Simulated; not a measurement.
# Zn5Mo2N8, a composed functional: a self-consistent calculation at fixed positions

Program: an electronic-structure code (development build), plane waves with its own PAW datasets. The cell is a crystal's, with a point defect. It was generated, and needn't be a real material.

## Input

Lengths are in Å, energies in eV and positions fractional. Keys for the starting density, mixing and convergence are left out.

```yaml
crystal:
  lattice:
    - [6.564571, -0.005112, 0.029437]
    - [-0.004428, 5.674272, 0.01828]
    - [0.023875, 0.017115, 5.279743]
  atoms:
    - { symbol: Zn, position: [0.259992, 0.144343, 0.157334] }
    - { symbol: Zn, position: [0.743643, 0.849514, 0.657198] }
    - { symbol: Zn, position: [0.754773, 0.15197, 0.169292] }
    - { symbol: Zn, position: [0.999161, 0.328851, 0.670415] }
    - { symbol: Zn, position: [0.505797, 0.681108, 0.173356] }
    - { symbol: Mo, position: [0.995702, 0.673509, 0.160228] }
    - { symbol: Mo, position: [0.49548, 0.32779, 0.65194] }
    - { symbol: "N", position: [0.759294, 0.850393, 0.02546] }
    - { symbol: "N", position: [0.747275, 0.155073, 0.525263] }
    - { symbol: "N", position: [0.242529, 0.857537, 0.017409] }
    - { symbol: "N", position: [0.249175, 0.167156, 0.519823] }
    - { symbol: "N", position: [0.998826, 0.292847, 0.096224] }
    - { symbol: "N", position: [0.500816, 0.718832, 0.597048] }
    - { symbol: "N", position: [5.9e-05, 0.681938, 0.589447] }
    - { symbol: "N", position: [0.49632, 0.317191, 0.079972] }
kpoints:
  mp_grid: { grid: [3, 3, 4], shift: [0.0, 0.0, 0.0] }
magnetization:
  spin_polarized: false
scf:
  occupations: { method: tetrahedron }
  lower_state_search: "off"
hamiltonian:
  pseudopotentials: { kind: paw }
  xc: { exchange: r2scan, correlation: pbe }
basis:
  ecutwfc: 500
```

## Result

- Free energy: -29630.6715 eV per cell, -1975.3781 eV per atom (its zero depends on the PAW datasets)
- Valence electrons: 128
- k-points at the start of the run: 19
- Spin: not polarised

Electrons near each atom are the smooth valence density's integral over a sphere (radii in Å: Zn 1.40, Mo 1.40, N 1.02). The spheres may overlap, only waves up to 11 Å⁻¹ are summed, and the values aren't ionic charges.

| Atom | Electrons |
|---|---|
| Zn 1 | 12.55 |
| Zn 2 | 12.52 |
| Zn 3 | 12.53 |
| Zn 4 | 11.46 |
| Zn 5 | 11.31 |
| Mo 6 | 12.49 |
| Mo 7 | 12.49 |
| N 8 | 4.99 |
| N 9 | 5.01 |
| N 10 | 4.78 |
| N 11 | 4.78 |
| N 12 | 4.88 |
| N 13 | 4.68 |
| N 14 | 4.62 |
| N 15 | 4.85 |

Long-wave Fourier components of the smooth valence density, as its integral over the cell times exp(-iG·r), in electrons:

| h k l | d, Å | Re | Im |
|---|---|---|---|
| 1 0 0 | 6.564 | -0.34 | 11.2 |
| 0 1 0 | 5.674 | 3.31 | -8.48 |
| 0 0 1 | 5.279 | 4.56 | -9.17 |
| 1 -1 0 | 4.296 | 7.71 | 5.40 |
| 1 1 0 | 4.289 | -9.65 | 5.25 |
| 1 0 1 | 4.132 | -4.99 | -5.31 |
| 1 0 -1 | 4.096 | 8.68 | -5.77 |
| 0 1 1 | 3.878 | 6.48 | 0.09 |
| 0 1 -1 | 3.853 | 0.84 | 10.7 |
| 1 1 1 | 3.347 | 0.08 | -10.5 |
| 1 -1 1 | 3.334 | -7.41 | 0.43 |
| 1 -1 -1 | 3.331 | 2.43 | -9.02 |
| 1 1 -1 | 3.312 | 8.77 | 3.67 |
| 2 0 0 | 3.282 | 7.69 | 1.40 |

This state isn't known to be the ground state.
